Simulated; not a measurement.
# ScH4O, r2SCAN: a self-consistent calculation at fixed positions

Program: an electronic-structure code (development build), plane waves with its own PAW datasets. The system is an isolated atom, molecule or cluster in a periodic box.

## Input

Lengths are in Å, energies in eV and positions fractional. Keys for the starting density, mixing and convergence are left out.

```yaml
crystal:
  lattice:
    - [12.578293, 0.0, 0.0]
    - [0.0, 10.977259, 0.0]
    - [0.0, 0.0, 12.583942]
  atoms:
    - { symbol: Sc, position: [0.557738172, 0.551272984, 0.48632997] }
    - { symbol: H, position: [0.504339231, 0.593802627, 0.354335196] }
    - { symbol: H, position: [0.645505658, 0.422846149, 0.477849959] }
    - { symbol: O, position: [0.395205511, 0.473807596, 0.57869167] }
    - { symbol: H, position: [0.354494342, 0.406197373, 0.555703056] }
    - { symbol: H, position: [0.362202706, 0.495708519, 0.645664804] }
kpoints:
  mp_grid: { grid: [1, 1, 1], shift: [0.0, 0.0, 0.0] }
magnetization:
  spin_polarized: false
scf:
  occupations: { method: fermi_dirac }
  lower_state_search: "off"
hamiltonian:
  pseudopotentials: { kind: paw }
  xc: r2scan
total_charge: -1
basis:
  ecutwfc: 500
```

## Result

- Free energy: -2771.8419 eV per cell, -461.9737 eV per atom (its zero depends on the PAW datasets)
- Energy extrapolated to zero smearing: -2771.7875 eV per cell
- Valence electrons: 22
- k-points at the start of the run: 1
- Spin: not polarised

Electrons near each atom are the smooth valence density's integral over a sphere (radii in Å: Sc 1.40, H 0.66, O 0.95). The spheres may overlap, only waves up to 11 Å⁻¹ are summed, and the values aren't ionic charges.

| Atom | Electrons |
|---|---|
| Sc 1 | 9.42 |
| H 2 | 0.67 |
| H 3 | 0.69 |
| O 4 | 6.02 |
| H 5 | 1.10 |
| H 6 | 1.04 |

Long-wave Fourier components of the smooth valence density, as its integral over the cell times exp(-iG·r), in electrons:

| h k l | d, Å | Re | Im |
|---|---|---|---|
| 0 0 1 | 12.584 | -19.1 | 2.16 |
| 1 0 0 | 12.578 | -17.7 | -0.42 |
| 0 1 0 | 10.977 | -19.3 | 2.04 |
| 1 0 1 | 8.896 | 18.5 | -1.40 |
| 1 0 -1 | 8.896 | 12.7 | 0.78 |
| 0 1 1 | 8.272 | 18.3 | -3.72 |
| 0 1 -1 | 8.272 | 15.8 | 0.26 |
| 1 1 0 | 8.271 | 14.1 | -1.62 |
| 1 -1 0 | 8.271 | 17.5 | 2.92 |
| 1 1 1 | 6.912 | -16.4 | 2.65 |
| 1 1 -1 | 6.912 | -8.75 | 1.29 |
| 1 -1 1 | 6.912 | -17.2 | -0.38 |
| 1 -1 -1 | 6.912 | -14.0 | -3.50 |
| 0 0 2 | 6.292 | 13.3 | -3.18 |

This state isn't known to be the ground state.
